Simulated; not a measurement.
# Mn2F4, r2SCAN +U: a self-consistent calculation at fixed positions

Program: an electronic-structure code (development build), plane waves with its own PAW datasets. The cell is a known structure type with other elements put in, at an estimated volume. It was generated, and needn't be a real material.

## Input

Lengths are in Å, energies in eV and positions fractional. Keys for the starting density, mixing and convergence are left out.

```yaml
crystal:
  lattice:
    - [4.99982817, 0.0, 0.0]
    - [0.0, 4.99982817, 0.0]
    - [0.0, 0.0, 3.28664543]
  atoms:
    - { symbol: Mn, position: [0.0, 0.0, 0.0], spin: -2.93 }
    - { symbol: Mn, position: [0.5, 0.5, 0.5], spin: 1.56 }
    - { symbol: F, position: [0.304, 0.304, 0.0], spin: 0.6 }
    - { symbol: F, position: [0.696, 0.696, 0.0], spin: 0.6 }
    - { symbol: F, position: [0.804, 0.196, 0.5], spin: 0.6 }
    - { symbol: F, position: [0.196, 0.804, 0.5], spin: 0.6 }
kpoints:
  mp_grid: { grid: [4, 4, 6], shift: [0.0, 0.0, 0.0] }
magnetization:
  spin_polarized: true
scf:
  occupations: { method: fermi_dirac }
hamiltonian:
  pseudopotentials: { kind: paw }
  xc: r2scan
  hubbard:
    projectors: all-electron-ortho-atomic
    sites: [{ species: Mn, l: d, u_eff: 6.51 }]
basis:
  ecutwfc: 500
```

## Result

- Free energy: -11051.5172 eV per cell, -1841.9195 eV per atom (its zero depends on the PAW datasets)
- Valence electrons: 58
- Spin: collinear
- Total spin moment of the cell: about 0.0 μB

Electrons near each atom are the smooth valence density's integral over a sphere (radii in Å: Mn 1.40, F 0.96). The spheres may overlap, only waves up to 11 Å⁻¹ are summed, and the values aren't ionic charges. The spin moments are the program's own, from other spheres that don't overlap.

| Atom | Electrons | Spin moment, μB |
|---|---|---|
| Mn 1 | 13.91 | -4.34 |
| Mn 2 | 13.91 | 4.34 |
| F 3 | 6.76 | 0.02 |
| F 4 | 6.76 | 0.02 |
| F 5 | 6.76 | -0.02 |
| F 6 | 6.76 | -0.02 |

Long-wave Fourier components of the smooth valence density, as its integral over the cell times exp(-iG·r), in electrons:

| h k l | d, Å | Re | Im |
|---|---|---|---|
| 1 1 0 | 3.535 | 24.9 | 0.00 |
| 1 -1 0 | 3.535 | 24.9 | 0.00 |
| 0 1 1 | 2.746 | 12.5 | 0.00 |
| 0 1 -1 | 2.746 | 12.5 | 0.00 |
| 1 0 1 | 2.746 | 12.5 | 0.00 |
| 1 0 -1 | 2.746 | 12.5 | 0.00 |
| 0 2 0 | 2.500 | 3.12 | 0.00 |
| 2 0 0 | 2.500 | 3.12 | 0.00 |
| 1 1 1 | 2.407 | -17.1 | 0.00 |
| 1 1 -1 | 2.407 | -17.1 | 0.00 |
| 1 -1 1 | 2.407 | 17.1 | 0.00 |
| 1 -1 -1 | 2.407 | 17.1 | 0.00 |
| 1 2 0 | 2.236 | 10.7 | 0.00 |
| 1 -2 0 | 2.236 | -10.7 | 0.00 |

This state isn't known to be the ground state.
